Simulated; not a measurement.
# YB2, PBE: a self-consistent calculation at fixed positions

Program: an electronic-structure code (development build), plane waves with its own PAW datasets. The cell is strained, with displaced atoms. It was generated, and needn't be a real material.

## Input

Lengths are in Å, energies in eV and positions fractional. Keys for the starting density, mixing and convergence are left out.

```yaml
crystal:
  lattice:
    - [1.657691, 2.872321, 0.000861]
    - [-1.697231, 2.895149, 0.002214]
    - [-0.001578, 0.00207, 3.908898]
  atoms:
    - { symbol: "Y", position: [0.9434, 0.055672, 0.992364] }
    - { symbol: B, position: [0.350704, 0.34772, 0.503611] }
    - { symbol: B, position: [0.675391, 0.646915, 0.51505] }
kpoints:
  mp_grid: { grid: [6, 6, 5], shift: [0.0, 0.0, 0.0] }
magnetization:
  spin_polarized: false
scf:
  occupations: { method: fermi_dirac }
  lower_state_search: "off"
hamiltonian:
  pseudopotentials: { kind: paw }
  xc: pbe
basis:
  ecutwfc: 420
```

## Result

- Free energy: -4161.9824 eV per cell, -1387.3275 eV per atom (its zero depends on the PAW datasets)
- Energy extrapolated to zero smearing: -4161.9637 eV per cell
- Valence electrons: 17
- k-points at the start of the run: 92
- Spin: not polarised

Electrons near each atom are the smooth valence density's integral over a sphere (radii in Å: Y 1.40, B 1.15). The spheres may overlap, only waves up to 11 Å⁻¹ are summed, and the values aren't ionic charges.

| Atom | Electrons |
|---|---|
| Y 1 | 9.11 |
| B 2 | 2.90 |
| B 3 | 2.90 |

Long-wave Fourier components of the smooth valence density, as its integral over the cell times exp(-iG·r), in electrons:

| h k l | d, Å | Re | Im |
|---|---|---|---|
| 0 0 1 | 3.909 | 3.00 | 0.57 |
| 0 1 0 | 2.917 | 3.18 | -1.79 |
| 1 1 0 | 2.884 | 4.04 | 0.10 |
| 1 0 0 | 2.883 | 3.32 | 1.88 |
| 0 1 1 | 2.339 | 4.54 | -1.15 |
| 0 1 -1 | 2.337 | 4.51 | -1.35 |
| 1 1 1 | 2.322 | 4.35 | 0.11 |
| 1 0 -1 | 2.320 | 4.47 | 1.10 |
| 1 0 1 | 2.320 | 4.22 | 1.32 |
| 1 1 -1 | 2.319 | 4.24 | -0.15 |
| 0 0 2 | 1.954 | 3.41 | 0.14 |
| 1 2 0 | 1.678 | 1.96 | -0.63 |
| 1 -1 0 | 1.677 | 1.70 | 1.13 |
| 2 1 0 | 1.658 | 1.83 | 0.59 |

This state isn't known to be the ground state.
